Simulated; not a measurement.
# Cd2Cu2F9, PBE: a self-consistent calculation at fixed positions

Program: an electronic-structure code (development build), plane waves with its own PAW datasets. The cell is a crystal's, with a point defect. It was generated, and needn't be a real material.

## Input

Lengths are in Å, energies in eV and positions fractional. Keys for the starting density, mixing and convergence are left out.

```yaml
crystal:
  lattice:
    - [-0.07981, 5.365469, -0.001205]
    - [5.519488, -0.07981, -0.014125]
    - [2.733518, 2.643997, -5.158591]
  atoms:
    - { symbol: Cd, position: [0.247026, 0.254541, 0.489647] }
    - { symbol: Cd, position: [0.759713, 0.75616, 0.498746] }
    - { symbol: Cu, position: [0.514686, 0.007049, 0.995685] }
    - { symbol: Cu, position: [0.008422, 0.494821, 0.997125] }
    - { symbol: F, position: [0.807202, 0.300318, 0.76038] }
    - { symbol: F, position: [0.296701, 0.444763, 0.755409] }
    - { symbol: F, position: [0.442414, 0.94128, 0.754313] }
    - { symbol: F, position: [0.947496, 0.820945, 0.738652] }
    - { symbol: F, position: [0.694579, 0.54682, 0.252792] }
    - { symbol: F, position: [0.191791, 0.702834, 0.239251] }
    - { symbol: F, position: [0.050776, 0.184121, 0.253758] }
    - { symbol: F, position: [0.541637, 0.042917, 0.271651] }
    - { symbol: F, position: [0.099228, 0.064662, 0.95269] }
kpoints:
  mp_grid: { grid: [4, 4, 4], shift: [0.0, 0.5, 0.0] }
magnetization:
  spin_polarized: false
scf:
  occupations: { method: fermi_dirac }
  lower_state_search: "off"
hamiltonian:
  pseudopotentials: { kind: paw }
  xc: pbe
basis:
  ecutwfc: 420
```

## Result

- Free energy: -37029.1840 eV per cell, -2848.3988 eV per atom (its zero depends on the PAW datasets)
- Energy extrapolated to zero smearing: -37029.0061 eV per cell
- Valence electrons: 141
- k-points at the start of the run: 32
- Spin: not polarised

Electrons near each atom are the smooth valence density's integral over a sphere (radii in Å: Cd 1.40, Cu 1.40, F 0.96). The spheres may overlap, only waves up to 11 Å⁻¹ are summed, and the values aren't ionic charges.

| Atom | Electrons |
|---|---|
| Cd 1 | 18.50 |
| Cd 2 | 18.49 |
| Cu 3 | 19.13 |
| Cu 4 | 18.90 |
| F 5 | 6.72 |
| F 6 | 6.69 |
| F 7 | 6.67 |
| F 8 | 6.68 |
| F 9 | 6.67 |
| F 10 | 6.68 |
| F 11 | 6.70 |
| F 12 | 6.68 |
| F 13 | 6.61 |

Long-wave Fourier components of the smooth valence density, as its integral over the cell times exp(-iG·r), in electrons:

| h k l | d, Å | Re | Im |
|---|---|---|---|
| 0 0 1 | 5.151 | 5.72 | 1.44 |
| 0 1 1 | 4.875 | 4.58 | -1.83 |
| 0 1 0 | 4.853 | 7.61 | -3.55 |
| 1 0 1 | 4.759 | 4.25 | -1.86 |
| 1 0 0 | 4.756 | 7.09 | -3.71 |
| 1 -1 0 | 3.904 | -3.48 | 1.20 |
| 1 1 1 | 3.791 | -4.74 | -3.23 |
| 1 -1 -1 | 3.116 | -50.6 | 0.86 |
| 1 -1 1 | 3.106 | -52.9 | 0.90 |
| 1 1 2 | 3.059 | -50.8 | -2.29 |
| 1 1 0 | 3.047 | -52.0 | -1.94 |
| 0 1 2 | 2.922 | 8.55 | 0.92 |
| 0 1 -1 | 2.909 | 3.18 | -4.83 |
| 1 0 2 | 2.893 | 6.34 | -1.49 |

This state isn't known to be the ground state.
